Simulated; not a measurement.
# Au4La2, a composed functional: a self-consistent calculation at fixed positions

Program: an electronic-structure code (development build), plane waves with its own PAW datasets. The cell is a known structure type with other elements put in, then strained and with its atoms displaced. It was generated, and needn't be a real material.

## Input

Lengths are in Å, energies in eV and positions fractional. Keys for the starting density, mixing and convergence are left out.

```yaml
crystal:
  lattice:
    - [-0.11345, 4.01143, 3.982032]
    - [3.778754, -0.013393, 3.881975]
    - [3.856978, 3.989598, -0.091617]
  atoms:
    - { symbol: Au, position: [0.625909, 0.638551, 0.603043] }
    - { symbol: Au, position: [0.121091, 0.618805, 0.633533] }
    - { symbol: Au, position: [0.606662, 0.617773, 0.147301] }
    - { symbol: Au, position: [0.60892, 0.130825, 0.617553] }
    - { symbol: La, position: [0.016269, 0.964553, 0.008159] }
    - { symbol: La, position: [0.253219, 0.234031, 0.268706] }
kpoints:
  mp_grid: { grid: [2, 3, 2], shift: [0, 0, 0] }
magnetization:
  spin_polarized: false
scf:
  occupations: { method: fermi_dirac, width: 0.1119 }
hamiltonian:
  pseudopotentials: { kind: paw }
  xc: { exchange: pbe, correlation: pbe, exx: { coeff: 0.061 } }
basis:
  ecutwfc: 420
```

## Result

The hybrid ran on the mesh above. Its free energy and density were then corrected to a 4×4×4 mesh, by adding the change that a PBE run showed between the two meshes.

- Free energy: -65101.6478 eV per cell, -10850.2746 eV per atom (its zero depends on the PAW datasets)
- Valence electrons: 98
- k-points at the start of the run: 8
- Spin: not polarised

Electrons near each atom are the smooth valence density's integral over a sphere (radii in Å: Au 1.40, La 1.40). The spheres may overlap, only waves up to 11 Å⁻¹ are summed, and the values aren't ionic charges.

| Atom | Electrons |
|---|---|
| Au 1 | 18.05 |
| Au 2 | 18.01 |
| Au 3 | 18.03 |
| Au 4 | 18.04 |
| La 5 | 8.29 |
| La 6 | 8.31 |

Long-wave Fourier components of the smooth valence density, as its integral over the cell times exp(-iG·r), in electrons:

| h k l | d, Å | Re | Im |
|---|---|---|---|
| 1 0 0 | 4.655 | -16.9 | 12.0 |
| 0 0 1 | 4.621 | -18.6 | 11.6 |
| 0 1 0 | 4.497 | -14.6 | 15.9 |
| 1 1 1 | 4.477 | -13.4 | -15.2 |
| 1 0 1 | 4.007 | 4.76 | 0.17 |
| 1 1 0 | 3.974 | -0.90 | 0.42 |
| 0 1 1 | 3.871 | 1.62 | 1.06 |
| 1 0 -1 | 2.843 | 7.35 | -4.53 |
| 2 1 1 | 2.824 | 6.69 | 2.68 |
| 0 1 -1 | 2.819 | 6.64 | -0.81 |
| 1 -1 0 | 2.796 | 6.71 | -1.24 |
| 1 1 2 | 2.772 | 6.86 | 0.02 |
| 1 2 1 | 2.708 | 6.33 | 1.97 |
| 2 1 0 | 2.429 | 14.8 | 16.3 |

This state isn't known to be the ground state.
